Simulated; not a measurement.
# I2K4As6, a composed functional: a self-consistent calculation at fixed positions

Program: an electronic-structure code (development build), plane waves with its own PAW datasets. The cell is a known structure type with other elements put in, at an estimated volume. It was generated, and needn't be a real material.

## Input

Lengths are in Å, energies in eV and positions fractional. Keys for the starting density, mixing and convergence are left out.

```yaml
crystal:
  lattice:
    - [4.426786, 5.034446, 0.0]
    - [4.426786, -5.034446, 0.0]
    - [1.542343, 0.0, -8.201854]
  atoms:
    - { symbol: I, position: [0.61712, 0.87028, 0.9659] }
    - { symbol: I, position: [0.87028, 0.61712, 0.4659] }
    - { symbol: K, position: [0.1451, 0.8549, 0.0] }
    - { symbol: K, position: [0.8549, 0.1451, 0.5] }
    - { symbol: K, position: [0.6339, 0.3475, 0.9193] }
    - { symbol: K, position: [0.3475, 0.6339, 0.4193] }
    - { symbol: As, position: [0.1682, 0.0724, 0.6824] }
    - { symbol: As, position: [0.0724, 0.1682, 0.1824] }
    - { symbol: As, position: [0.0323, 0.4513, 0.961] }
    - { symbol: As, position: [0.4513, 0.0323, 0.461] }
    - { symbol: As, position: [0.4162, 0.3224, 0.2427] }
    - { symbol: As, position: [0.3224, 0.4162, 0.7427] }
kpoints:
  mp_grid: { grid: [3, 3, 3], shift: [0.5, 0.5, 0.5] }
magnetization:
  spin_polarized: false
scf:
  occupations: { method: fermi_dirac }
  lower_state_search: "off"
hamiltonian:
  pseudopotentials: { kind: paw }
  xc: { exchange: b88, correlation: lda }
basis:
  ecutwfc: 420
```

## Result

- Free energy: -50866.4673 eV per cell, -4238.8723 eV per atom (its zero depends on the PAW datasets)
- Energy extrapolated to zero smearing: -50866.3728 eV per cell
- Valence electrons: 160
- k-points at the start of the run: 10
- Spin: not polarised

Electrons near each atom are the smooth valence density's integral over a sphere (radii in Å: I 1.40, K 1.40, As 1.40). The spheres may overlap, only waves up to 11 Å⁻¹ are summed, and the values aren't ionic charges.

| Atom | Electrons |
|---|---|
| I 1 | 15.20 |
| I 2 | 15.20 |
| K 3 | 7.99 |
| K 4 | 7.99 |
| K 5 | 8.00 |
| K 6 | 8.00 |
| As 7 | 13.97 |
| As 8 | 13.97 |
| As 9 | 14.03 |
| As 10 | 14.03 |
| As 11 | 13.97 |
| As 12 | 13.97 |

Long-wave Fourier components of the smooth valence density, as its integral over the cell times exp(-iG·r), in electrons:

| h k l | d, Å | Re | Im |
|---|---|---|---|
| 0 1 0 | 6.583 | 0.56 | -23.1 |
| 1 0 0 | 6.583 | 0.56 | -23.1 |
| 0 1 1 | 5.525 | -10.5 | -3.65 |
| 1 0 1 | 5.525 | 10.5 | 3.65 |
| 1 -1 0 | 5.034 | 12.8 | 0.00 |
| 0 1 -1 | 4.816 | -1.21 | 0.66 |
| 1 0 -1 | 4.816 | 1.21 | -0.66 |
| 1 1 0 | 4.351 | -24.8 | -3.09 |
| 1 -1 1 | 4.291 | -3.21 | 18.3 |
| 1 -1 -1 | 4.291 | 3.21 | 18.3 |
| 0 0 2 | 4.101 | 24.3 | 12.6 |
| 0 1 2 | 3.722 | -9.18 | 18.8 |
| 1 0 2 | 3.722 | -9.18 | 18.8 |
| 1 1 2 | 3.304 | -34.6 | -20.6 |

This state isn't known to be the ground state.
